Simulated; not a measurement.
# TiSb2Ag2, a composed functional: a self-consistent calculation at fixed positions

Program: an electronic-structure code (development build), plane waves with its own PAW datasets. The cell is a known structure type with other elements put in, at an estimated volume. It was generated, and needn't be a real material.

## Input

Lengths are in Å, energies in eV and positions fractional. Keys for the starting density, mixing and convergence are left out.

```yaml
crystal:
  lattice:
    - [0.0, 3.51234177, 0.0]
    - [5.31893093, 0.0, 0.0]
    - [2.65946597, 1.75617039, -5.77853012]
  atoms:
    - { symbol: Ti, position: [0.0, 0.0, 0.0], spin: 1.0 }
    - { symbol: Sb, position: [0.3627, 0.8627, 0.2746], spin: 0.0 }
    - { symbol: Sb, position: [0.6373, 0.1373, 0.7254], spin: 0.0 }
    - { symbol: Ag, position: [0.35758, 0.35758, 0.28484], spin: 0.0 }
    - { symbol: Ag, position: [0.64242, 0.64242, 0.71516], spin: 0.0 }
kpoints:
  mp_grid: { grid: [3, 2, 2], shift: [0, 0, 0] }
magnetization:
  spin_polarized: true
scf:
  occupations: { method: fermi_dirac }
hamiltonian:
  pseudopotentials: { kind: paw }
  xc:
    exchange: pbe
    correlation: pbe
    exx: [{ coeff: 0.224, omega: 0.783 }, { coeff: 0.106 }]
basis:
  ecutwfc: 420
```

## Result

The hybrid ran on the mesh above. Its free energy and density were then corrected to a 5×4×3 mesh, by adding the change that a PBE run showed between the two meshes.

- Free energy: -30657.3075 eV per cell, -6131.4615 eV per atom (its zero depends on the PAW datasets)
- Valence electrons: 80
- k-points at the start of the run: 6
- Spin: collinear, with every site's spin moment under 0.01 μB

Electrons near each atom are the smooth valence density's integral over a sphere (radii in Å: Ti 1.40, Sb 1.40, Ag 1.40). The spheres may overlap, only waves up to 11 Å⁻¹ are summed, and the values aren't ionic charges.

| Atom | Electrons |
|---|---|
| Ti 1 | 11.58 |
| Sb 2 | 13.56 |
| Sb 3 | 13.56 |
| Ag 4 | 18.07 |
| Ag 5 | 18.07 |

Long-wave Fourier components of the smooth valence density, as its integral over the cell times exp(-iG·r), in electrons:

| h k l | d, Å | Re | Im |
|---|---|---|---|
| 0 0 1 | 5.779 | -1.00 | 0.00 |
| 0 1 0 | 4.832 | 5.09 | 0.00 |
| 0 1 1 | 4.832 | 5.09 | 0.00 |
| 1 0 1 | 3.361 | -21.8 | 0.00 |
| 1 0 0 | 3.361 | -21.8 | 0.00 |
| 0 1 -1 | 3.120 | 15.2 | 0.00 |
| 0 1 2 | 3.120 | 15.2 | 0.00 |
| 1 1 1 | 2.931 | 14.6 | 0.00 |
| 1 -1 0 | 2.931 | 14.6 | 0.00 |
| 0 0 2 | 2.889 | -31.7 | 0.00 |
| 0 2 1 | 2.659 | 45.8 | 0.00 |
| 1 1 0 | 2.614 | 3.92 | 0.00 |
| 1 1 2 | 2.614 | 3.92 | 0.00 |
| 1 -1 1 | 2.614 | 3.92 | 0.00 |

This state isn't known to be the ground state.
